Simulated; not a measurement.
# LuFe2O4, PBE: a self-consistent calculation at fixed positions

Program: an electronic-structure code (development build), plane waves with its own PAW datasets. The cell is strained, with displaced atoms. It was generated, and needn't be a real material.

## Input

Lengths are in Å, energies in eV and positions fractional. Keys for the starting density, mixing and convergence are left out.

```yaml
crystal:
  lattice:
    - [3.346689, -0.002711, 0.003873]
    - [-1.675692, 2.90018, -0.002453]
    - [0.01105, -1.934008, 8.232139]
  atoms:
    - { symbol: Lu, position: [0.981987, 0.001532, 0.998182] }
    - { symbol: Fe, position: [0.237955, 0.466399, 0.637025] }
    - { symbol: Fe, position: [0.801769, 0.589109, 0.367487] }
    - { symbol: O, position: [0.158643, 0.236253, 0.386438] }
    - { symbol: O, position: [0.863822, 0.718569, 0.608406] }
    - { symbol: O, position: [0.287838, 0.579019, 0.88162] }
    - { symbol: O, position: [0.71849, 0.470986, 0.121708] }
kpoints:
  mp_grid: { grid: [6, 6, 3], shift: [0.0, 0.0, 0.0] }
magnetization:
  spin_polarized: false
scf:
  occupations: { method: methfessel_paxton, width: 0.0598 }
  lower_state_search: "off"
hamiltonian:
  pseudopotentials: { kind: paw }
  xc: pbe
basis:
  ecutwfc: 420
```

## Result

- Free energy: -25964.5186 eV per cell, -3709.2169 eV per atom (its zero depends on the PAW datasets)
- Energy extrapolated to zero smearing: -25964.5185 eV per cell
- Valence electrons: 81
- k-points at the start of the run: 56
- Spin: not polarised

Electrons near each atom are the smooth valence density's integral over a sphere (radii in Å: Lu 1.40, Fe 1.40, O 0.95). The spheres may overlap, only waves up to 11 Å⁻¹ are summed, and the values aren't ionic charges.

| Atom | Electrons |
|---|---|
| Lu 1 | 23.40 |
| Fe 2 | 16.24 |
| Fe 3 | 16.31 |
| O 4 | 5.70 |
| O 5 | 5.71 |
| O 6 | 5.79 |
| O 7 | 5.77 |

Long-wave Fourier components of the smooth valence density, as its integral over the cell times exp(-iG·r), in electrons:

| h k l | d, Å | Re | Im |
|---|---|---|---|
| 0 0 1 | 8.232 | 3.05 | 0.31 |
| 0 0 2 | 4.116 | 19.3 | 0.57 |
| 1 -1 0 | 2.880 | 26.2 | 0.75 |
| 0 1 -1 | 2.879 | 25.9 | -0.21 |
| 1 0 0 | 2.877 | 24.4 | 1.00 |
| 1 -1 1 | 2.825 | -10.5 | 0.97 |
| 0 1 0 | 2.822 | -12.0 | 4.61 |
| 1 0 -1 | 2.819 | -9.14 | 3.82 |
| 0 0 3 | 2.744 | 32.8 | 0.19 |
| 0 1 -2 | 2.624 | 20.2 | -3.20 |
| 1 0 1 | 2.624 | 24.6 | 0.51 |
| 1 -1 -1 | 2.623 | 25.6 | 5.13 |
| 1 -1 2 | 2.503 | 22.9 | 2.42 |
| 0 1 1 | 2.500 | 21.5 | -2.92 |

This state isn't known to be the ground state.
